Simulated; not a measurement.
# Ca4Al4F20O, PBE: a self-consistent calculation at fixed positions

Program: an electronic-structure code (development build), plane waves with its own PAW datasets. The cell is a crystal's, with a point defect. It was generated, and needn't be a real material. It carries a charge of +2 e.

## Input

Lengths are in Å, energies in eV and positions fractional. Keys for the starting density, mixing and convergence are left out.

```yaml
crystal:
  lattice:
    - [1.30896, 3.22027, 6.916186]
    - [4.513535, -3.228579, 0.01597]
    - [3.168326, 6.415476, -6.885488]
  atoms:
    - { symbol: Ca, position: [0.391975, 0.597772, 0.146299] }
    - { symbol: Ca, position: [0.88618, 0.115009, 0.644106] }
    - { symbol: Ca, position: [0.098308, 0.906085, 0.348974] }
    - { symbol: Ca, position: [0.599846, 0.403785, 0.856375] }
    - { symbol: Al, position: [0.006994, 0.990804, 0.002983] }
    - { symbol: Al, position: [0.500677, 0.498156, 0.511636] }
    - { symbol: Al, position: [0.250059, 0.770181, 0.752334] }
    - { symbol: Al, position: [0.758976, 0.245508, 0.252736] }
    - { symbol: F, position: [0.082696, 0.891008, 0.849657] }
    - { symbol: F, position: [0.596257, 0.403299, 0.344799] }
    - { symbol: F, position: [0.400133, 0.599389, 0.650993] }
    - { symbol: F, position: [0.902229, 0.107605, 0.158744] }
    - { symbol: F, position: [0.35617, 0.665212, 0.3758] }
    - { symbol: F, position: [0.850155, 0.1715, 0.878191] }
    - { symbol: F, position: [0.112046, 0.864505, 0.583853] }
    - { symbol: F, position: [0.611842, 0.346132, 0.079432] }
    - { symbol: F, position: [0.15561, 0.819263, 0.133248] }
    - { symbol: F, position: [0.636852, 0.329051, 0.624991] }
    - { symbol: F, position: [0.390129, 0.624672, 0.921743] }
    - { symbol: F, position: [0.875874, 0.12355, 0.412749] }
    - { symbol: F, position: [0.314727, 0.229513, 0.434837] }
    - { symbol: F, position: [0.833132, 0.752582, 0.945618] }
    - { symbol: F, position: [0.404405, 0.025469, 0.799439] }
    - { symbol: F, position: [0.913712, 0.544112, 0.296015] }
    - { symbol: F, position: [0.169952, 0.262453, 0.064279] }
    - { symbol: F, position: [0.671271, 0.769845, 0.565713] }
    - { symbol: F, position: [0.09845, 0.473161, 0.704872] }
    - { symbol: F, position: [0.593604, 0.966568, 0.210604] }
    - { symbol: O, position: [0.594655, 0.971696, 0.012612] }
kpoints:
  mp_grid: { grid: [3, 4, 2], shift: [0.5, 0.5, 0.0] }
magnetization:
  spin_polarized: false
scf:
  occupations: { method: methfessel_paxton, width: 0.1667 }
  lower_state_search: "off"
hamiltonian:
  pseudopotentials: { kind: paw }
  xc: pbe
total_charge: 2
basis:
  ecutwfc: 420
```

## Result

- Free energy: -26194.7124 eV per cell, -903.2659 eV per atom (its zero depends on the PAW datasets)
- Energy extrapolated to zero smearing: -26194.6985 eV per cell
- Valence electrons: 196
- k-points at the start of the run: 12
- Spin: not polarised

Electrons near each atom are the smooth valence density's integral over a sphere (radii in Å: Ca 1.40, Al 1.40, F 0.96, O 0.95). The spheres may overlap, only waves up to 11 Å⁻¹ are summed, and the values aren't ionic charges.

| Atom | Electrons |
|---|---|
| Ca 1 | 8.42 |
| Ca 2 | 8.37 |
| Ca 3 | 8.44 |
| Ca 4 | 8.38 |
| Al 5 | 4.21 |
| Al 6 | 4.01 |
| Al 7 | 3.80 |
| Al 8 | 3.75 |
| F 9 | 6.77 |
| F 10 | 6.72 |
| F 11 | 6.76 |
| F 12 | 6.76 |
| F 13 | 6.70 |
| F 14 | 6.71 |
| F 15 | 6.71 |
| F 16 | 6.67 |
| F 17 | 6.74 |
| F 18 | 6.78 |
| F 19 | 6.67 |
| F 20 | 6.75 |
| F 21 | 6.69 |
| F 22 | 6.73 |
| F 23 | 6.72 |
| F 24 | 6.70 |
| F 25 | 6.73 |
| F 26 | 6.70 |
| F 27 | 6.69 |
| F 28 | 6.62 |
| O 29 | 5.04 |

Long-wave Fourier components of the smooth valence density, as the integral over the cell of the density times exp(-iG·r), in electrons:

| h k l | d, Å | Re | Im |
|---|---|---|---|
| 0 0 1 | 9.366 | 5.89 | -1.94 |
| 1 0 0 | 7.314 | -4.44 | 2.96 |
| 1 0 -1 | 6.907 | -3.56 | 3.82 |
| 0 1 0 | 5.452 | 5.75 | 1.04 |
| 0 1 -1 | 5.070 | 2.95 | 1.95 |
| 1 0 1 | 5.049 | -5.90 | 1.74 |
| 1 -1 0 | 4.710 | 5.99 | 5.29 |
| 0 0 2 | 4.683 | -2.33 | -0.66 |
| 1 0 -2 | 4.661 | -4.61 | 2.26 |
| 0 1 1 | 4.421 | 4.15 | -0.84 |
| 1 -1 -1 | 4.324 | -4.31 | 2.84 |
| 1 1 -1 | 4.236 | -3.69 | 2.62 |
| 1 -1 1 | 4.100 | -3.27 | 2.85 |
| 1 1 0 | 4.097 | 54.5 | 5.94 |

This state isn't known to be the ground state.
